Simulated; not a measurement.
# Li3TbBi2, PBE: a self-consistent calculation at fixed positions

Program: an electronic-structure code (development build), plane waves with its own PAW datasets. The cell is strained, with displaced atoms. It was generated, and needn't be a real material.

## Input

Lengths are in Å, energies in eV and positions fractional. Keys for the starting density, mixing and convergence are left out.

```yaml
crystal:
  lattice:
    - [4.565415, 0.034295, 0.088996]
    - [-2.253008, 3.993023, -0.096732]
    - [0.140896, -0.095488, 7.341791]
  atoms:
    - { symbol: Li, position: [0.359982, 0.631627, 0.648274] }
    - { symbol: Li, position: [0.60393, 0.288803, 0.382835] }
    - { symbol: Li, position: [0.022678, 0.038641, 0.492899] }
    - { symbol: Tb, position: [0.067773, 0.0243, 0.010531] }
    - { symbol: Bi, position: [0.364303, 0.703851, 0.238717] }
    - { symbol: Bi, position: [0.683141, 0.292284, 0.76913] }
kpoints:
  mp_grid: { grid: [5, 5, 3], shift: [0.5, 0.0, 0.5] }
magnetization:
  spin_polarized: false
scf:
  occupations: { method: fermi_dirac }
  lower_state_search: "off"
hamiltonian:
  pseudopotentials: { kind: paw }
  xc: pbe
basis:
  ecutwfc: 420
```

## Result

- Free energy: -35349.4334 eV per cell, -5891.5722 eV per atom (its zero depends on the PAW datasets)
- Energy extrapolated to zero smearing: -35349.0051 eV per cell
- Valence electrons: 58
- k-points at the start of the run: 38
- Spin: not polarised

Electrons near each atom are the smooth valence density's integral over a sphere (radii in Å: Li 1.40, Tb 1.40, Bi 1.40). The spheres may overlap, only waves up to 11 Å⁻¹ are summed, and the values aren't ionic charges.

| Atom | Electrons |
|---|---|
| Li 1 | 2.76 |
| Li 2 | 2.83 |
| Li 3 | 2.57 |
| Tb 4 | 16.87 |
| Bi 5 | 13.05 |
| Bi 6 | 13.05 |

Long-wave Fourier components of the smooth valence density, as its integral over the cell times exp(-iG·r), in electrons:

| h k l | d, Å | Re | Im |
|---|---|---|---|
| 0 0 1 | 7.336 | 13.4 | -0.96 |
| 0 1 0 | 4.009 | 8.24 | -3.23 |
| 1 0 0 | 3.992 | 0.74 | -4.79 |
| 1 -1 0 | 3.939 | 0.98 | -1.21 |
| 0 0 2 | 3.668 | -4.09 | -0.57 |
| 0 1 -1 | 3.558 | -3.63 | 0.12 |
| 1 -1 1 | 3.540 | 20.7 | -6.49 |
| 1 0 1 | 3.538 | -2.83 | -3.04 |
| 0 1 1 | 3.479 | 26.4 | -2.84 |
| 1 0 -1 | 3.476 | 24.3 | -6.00 |
| 1 -1 -1 | 3.405 | -0.39 | -0.89 |
| 1 -1 2 | 2.749 | 26.0 | -7.42 |
| 0 1 -2 | 2.743 | 11.0 | -2.01 |
| 1 0 2 | 2.730 | 13.8 | -6.69 |

This state isn't known to be the ground state.
